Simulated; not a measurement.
# Se4Bi2Be2, revPBE: a self-consistent calculation at fixed positions

Program: an electronic-structure code (development build), plane waves with its own PAW datasets. The cell is a known structure type with other elements put in, at an estimated volume. It was generated, and needn't be a real material.

## Input

Lengths are in Å, energies in eV and positions fractional. Keys for the starting density, mixing and convergence are left out.

```yaml
crystal:
  lattice:
    - [0.0, 5.543852, 0.0]
    - [6.045222, -2.771926, 0.0]
    - [3.389161, 0.0, -6.330048]
  atoms:
    - { symbol: Se, position: [0.5357, 0.0714, 0.7101] }
    - { symbol: Se, position: [0.4643, 0.9286, 0.2899] }
    - { symbol: Bi, position: [0.1752, 0.3504, 0.3686] }
    - { symbol: Bi, position: [0.8248, 0.6496, 0.6314] }
    - { symbol: Be, position: [0.2493, 0.0, 0.0] }
    - { symbol: Be, position: [0.7507, 0.0, 0.0] }
    - { symbol: Se, position: [0.1783, 0.3566, 0.9093] }
    - { symbol: Se, position: [0.8217, 0.6434, 0.0907] }
kpoints:
  mp_grid: { grid: [4, 4, 3], shift: [0.0, 0.5, 0.5] }
magnetization:
  spin_polarized: false
scf:
  occupations: { method: fermi_dirac, width: 0.0319 }
  lower_state_search: "off"
hamiltonian:
  pseudopotentials: { kind: paw }
  xc: revpbe
basis:
  ecutwfc: 420
```

## Result

- Free energy: -46896.7432 eV per cell, -5862.0929 eV per atom (its zero depends on the PAW datasets)
- Energy extrapolated to zero smearing: -46896.7359 eV per cell
- Valence electrons: 98
- k-points at the start of the run: 16
- Spin: not polarised

Electrons near each atom are the smooth valence density's integral over a sphere (radii in Å: Se 1.40, Bi 1.40, Be 1.31). The spheres may overlap, only waves up to 11 Å⁻¹ are summed, and the values aren't ionic charges.

| Atom | Electrons |
|---|---|
| Se 1 | 14.91 |
| Se 2 | 14.91 |
| Bi 3 | 12.49 |
| Bi 4 | 12.49 |
| Be 5 | 1.73 |
| Be 6 | 1.73 |
| Se 7 | 14.90 |
| Se 8 | 14.90 |

Long-wave Fourier components of the smooth valence density, as its integral over the cell times exp(-iG·r), in electrons:

| h k l | d, Å | Re | Im |
|---|---|---|---|
| 0 0 1 | 6.330 | 3.16 | 0.00 |
| 0 1 1 | 5.574 | 0.76 | 0.00 |
| 0 1 0 | 5.329 | -3.41 | 0.00 |
| 1 0 0 | 4.918 | -4.52 | 0.00 |
| 1 -1 0 | 4.918 | -4.52 | 0.00 |
| 1 0 1 | 4.372 | 2.68 | 0.00 |
| 1 -1 -1 | 4.372 | 2.68 | 0.00 |
| 0 1 2 | 3.556 | 3.89 | 0.00 |
| 1 0 -1 | 3.529 | 14.4 | 0.00 |
| 1 -1 1 | 3.529 | 14.4 | 0.00 |
| 0 1 -1 | 3.368 | -18.5 | 0.00 |
| 1 1 1 | 3.249 | -17.6 | 0.00 |
| 1 -2 -1 | 3.249 | -17.6 | 0.00 |
| 0 0 2 | 3.165 | -10.6 | 0.00 |

This state isn't known to be the ground state.
